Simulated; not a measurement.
# Ge2LaPd2, r2SCAN: a self-consistent calculation at fixed positions

Program: an electronic-structure code (development build), plane waves with its own PAW datasets. The cell is a known structure type with other elements put in, then strained and with its atoms displaced. It was generated, and needn't be a real material.

## Input

Lengths are in Å, energies in eV and positions fractional. Keys for the starting density, mixing and convergence are left out.

```yaml
crystal:
  lattice:
    - [-0.083994, 4.294289, -0.038796]
    - [4.175027, -0.083994, -0.07951]
    - [2.136327, 2.149457, -4.951275]
  atoms:
    - { symbol: Ge, position: [0.362667, 0.370312, 0.248316] }
    - { symbol: Ge, position: [0.622096, 0.573676, 0.772558] }
    - { symbol: La, position: [0.97513, 0.953306, 0.039935] }
    - { symbol: Pd, position: [0.717262, 0.274342, 0.496668] }
    - { symbol: Pd, position: [0.257257, 0.743918, 0.499452] }
kpoints:
  mp_grid: { grid: [5, 5, 4], shift: [0.5, 0.0, 0.5] }
magnetization:
  spin_polarized: false
scf:
  occupations: { method: fermi_dirac }
  lower_state_search: "off"
hamiltonian:
  pseudopotentials: { kind: paw }
  xc: r2scan
basis:
  ecutwfc: 500
```

## Result

- Free energy: -28845.5395 eV per cell, -5769.1079 eV per atom (its zero depends on the PAW datasets)
- Energy extrapolated to zero smearing: -28845.5059 eV per cell
- Valence electrons: 75
- k-points at the start of the run: 50
- Spin: not polarised

Electrons near each atom are the smooth valence density's integral over a sphere (radii in Å: Ge 1.40, La 1.40, Pd 1.40). The spheres may overlap, only waves up to 11 Å⁻¹ are summed, and the values aren't ionic charges.

| Atom | Electrons |
|---|---|
| Ge 1 | 13.54 |
| Ge 2 | 13.41 |
| La 3 | 8.30 |
| Pd 4 | 17.68 |
| Pd 5 | 17.66 |

Long-wave Fourier components of the smooth valence density, as its integral over the cell times exp(-iG·r), in electrons:

| h k l | d, Å | Re | Im |
|---|---|---|---|
| 0 0 1 | 4.889 | -21.5 | -2.30 |
| 1 0 1 | 3.958 | -7.70 | 0.09 |
| 1 0 0 | 3.902 | -12.9 | -0.10 |
| 0 1 1 | 3.890 | -6.21 | -1.46 |
| 0 1 0 | 3.784 | -14.5 | -1.28 |
| 1 -1 0 | 3.053 | 0.27 | -6.22 |
| 1 1 1 | 2.932 | -0.36 | 2.98 |
| 1 0 2 | 2.620 | 9.99 | -2.18 |
| 0 1 2 | 2.617 | 13.9 | -0.02 |
| 1 -1 -1 | 2.606 | 21.2 | 3.00 |
| 1 -1 1 | 2.573 | 26.6 | 1.03 |
| 1 0 -1 | 2.572 | 16.8 | 2.64 |
| 1 1 2 | 2.560 | 23.7 | 0.84 |
| 0 1 -1 | 2.522 | 13.4 | 3.50 |

This state isn't known to be the ground state.
